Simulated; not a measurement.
# S4GeHgCu2, PBEsol +U: a self-consistent calculation at fixed positions

Program: an electronic-structure code (development build), plane waves with its own PAW datasets. The cell is strained, with displaced atoms. It was generated, and needn't be a real material.

## Input

Lengths are in Å, energies in eV and positions fractional. Keys for the starting density, mixing and convergence are left out.

```yaml
crystal:
  lattice:
    - [-0.010198, 5.531306, -0.007583]
    - [5.542241, -0.010198, -0.010202]
    - [2.775821, 2.767839, -5.349436]
  atoms:
    - { symbol: S, position: [0.411862, 0.392829, 0.761394] }
    - { symbol: S, position: [0.614159, 0.121907, 0.261996] }
    - { symbol: S, position: [0.860904, 0.858782, 0.733661] }
    - { symbol: S, position: [0.132732, 0.602604, 0.266189] }
    - { symbol: Ge, position: [0.50368, 0.489743, 0.002001] }
    - { symbol: Hg, position: [0.00499, 0.985318, 0.967212] }
    - { symbol: Cu, position: [0.741383, 0.252484, 0.510421] }
    - { symbol: Cu, position: [0.274347, 0.767795, 0.48346] }
kpoints:
  mp_grid: { grid: [4, 4, 4], shift: [0.5, 0.5, 0.5] }
magnetization:
  spin_polarized: false
scf:
  occupations: { method: fermi_dirac }
  lower_state_search: "off"
hamiltonian:
  pseudopotentials: { kind: paw }
  xc: pbesol
  hubbard:
    projectors: all-electron-ortho-atomic
    sites: [{ species: Hg, l: d, u_eff: 9.66 }]
basis:
  ecutwfc: 420
```

## Result

- Free energy: -34640.4470 eV per cell, -4330.0559 eV per atom (its zero depends on the PAW datasets)
- Energy extrapolated to zero smearing: -34640.4443 eV per cell
- Valence electrons: 96
- k-points at the start of the run: 32
- Spin: not polarised

Electrons near each atom are the smooth valence density's integral over a sphere (radii in Å: S 1.32, Ge 1.40, Hg 1.40, Cu 1.40). The spheres may overlap, only waves up to 11 Å⁻¹ are summed, and the values aren't ionic charges.

| Atom | Electrons |
|---|---|
| S 1 | 5.48 |
| S 2 | 5.40 |
| S 3 | 5.46 |
| S 4 | 5.34 |
| Ge 5 | 13.25 |
| Hg 6 | 18.69 |
| Cu 7 | 18.64 |
| Cu 8 | 18.63 |

Eigenvalues of the Hubbard occupation matrices (for one spin):

- Hg 6 5d: 0.99 0.99 1.00 1.00 1.00

Long-wave Fourier components of the smooth valence density, as its integral over the cell times exp(-iG·r), in electrons:

| h k l | d, Å | Re | Im |
|---|---|---|---|
| 0 0 1 | 5.340 | -6.74 | 2.61 |
| 0 1 1 | 4.927 | 3.77 | 3.24 |
| 1 0 1 | 4.917 | 3.09 | 2.28 |
| 0 1 0 | 4.912 | 5.30 | 0.90 |
| 1 0 0 | 4.906 | -0.09 | 0.61 |
| 1 -1 0 | 3.922 | -6.53 | -3.22 |
| 1 1 1 | 3.908 | -6.31 | 7.70 |
| 1 -1 -1 | 3.162 | 51.3 | -16.3 |
| 1 1 2 | 3.160 | 50.3 | -6.87 |
| 1 -1 1 | 3.160 | 53.7 | 12.2 |
| 1 1 0 | 3.147 | 51.9 | 8.83 |
| 0 1 2 | 3.001 | -0.89 | 4.86 |
| 1 0 2 | 2.998 | 5.54 | 4.06 |
| 0 1 -1 | 2.990 | -0.54 | -1.96 |

This state isn't known to be the ground state.
